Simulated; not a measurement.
# S2Au3Cs, a composed functional: a self-consistent calculation at fixed positions

Program: an electronic-structure code (development build), plane waves with its own PAW datasets. The cell is disordered. It was generated, and needn't be a real material.

## Input

Lengths are in Å, energies in eV and positions fractional. Keys for the starting density, mixing and convergence are left out.

```yaml
crystal:
  lattice:
    - [6.135545, 0.389392, -0.460172]
    - [-0.103848, 5.405793, -0.074455]
    - [-0.240401, -0.441425, 5.334162]
  atoms:
    - { symbol: S, position: [0.539628, 0.325738, 0.067256] }
    - { symbol: S, position: [0.438458, 0.723957, 0.310902] }
    - { symbol: Au, position: [0.338954, 0.100671, 0.635016] }
    - { symbol: Au, position: [0.967736, 0.137039, 0.918605] }
    - { symbol: Au, position: [0.630951, 0.783426, 0.918925] }
    - { symbol: Cs, position: [0.964876, 0.579224, 0.457712] }
kpoints:
  mp_grid: { grid: [3, 4, 4], shift: [0.0, 0.5, 0.5] }
magnetization:
  spin_polarized: false
scf:
  occupations: { method: fermi_dirac, width: 0.0144 }
  lower_state_search: "off"
hamiltonian:
  pseudopotentials: { kind: paw }
  xc: { exchange: { rpbe: 0.44, rpw86: 0.56 }, correlation: lyp }
basis:
  ecutwfc: 420
```

## Result

- Free energy: -47083.6153 eV per cell, -7847.2692 eV per atom (its zero depends on the PAW datasets)
- Energy extrapolated to zero smearing: -47083.6146 eV per cell
- Valence electrons: 78
- k-points at the start of the run: 24
- Spin: not polarised

Electrons near each atom are the smooth valence density's integral over a sphere (radii in Å: S 1.32, Au 1.40, Cs 1.40). The spheres may overlap, only waves up to 11 Å⁻¹ are summed, and the values aren't ionic charges.

| Atom | Electrons |
|---|---|
| S 1 | 5.04 |
| S 2 | 5.16 |
| Au 3 | 17.67 |
| Au 4 | 17.65 |
| Au 5 | 17.68 |
| Cs 6 | 6.71 |

Long-wave Fourier components of the smooth valence density, as the integral over the cell of the density times exp(-iG·r), in electrons:

| h k l | d, Å | Re | Im |
|---|---|---|---|
| 1 0 0 | 6.114 | -6.68 | 2.24 |
| 0 1 0 | 5.380 | 18.7 | -2.58 |
| 0 0 1 | 5.295 | 14.0 | 20.0 |
| 1 0 -1 | 4.265 | 0.33 | 20.6 |
| 1 1 0 | 4.108 | -14.4 | -20.8 |
| 1 -1 0 | 3.973 | 12.7 | 6.90 |
| 0 1 -1 | 3.957 | -1.72 | -15.1 |
| 1 0 1 | 3.783 | 4.37 | 19.3 |
| 0 1 1 | 3.614 | 12.3 | 17.9 |
| 1 1 -1 | 3.511 | 2.61 | 3.51 |
| 1 -1 -1 | 3.196 | 14.1 | 16.7 |
| 1 -1 1 | 3.160 | 13.8 | 32.7 |
| 2 0 0 | 3.057 | 11.7 | 5.42 |
| 1 1 1 | 3.033 | 19.2 | -16.6 |

This state isn't known to be the ground state.
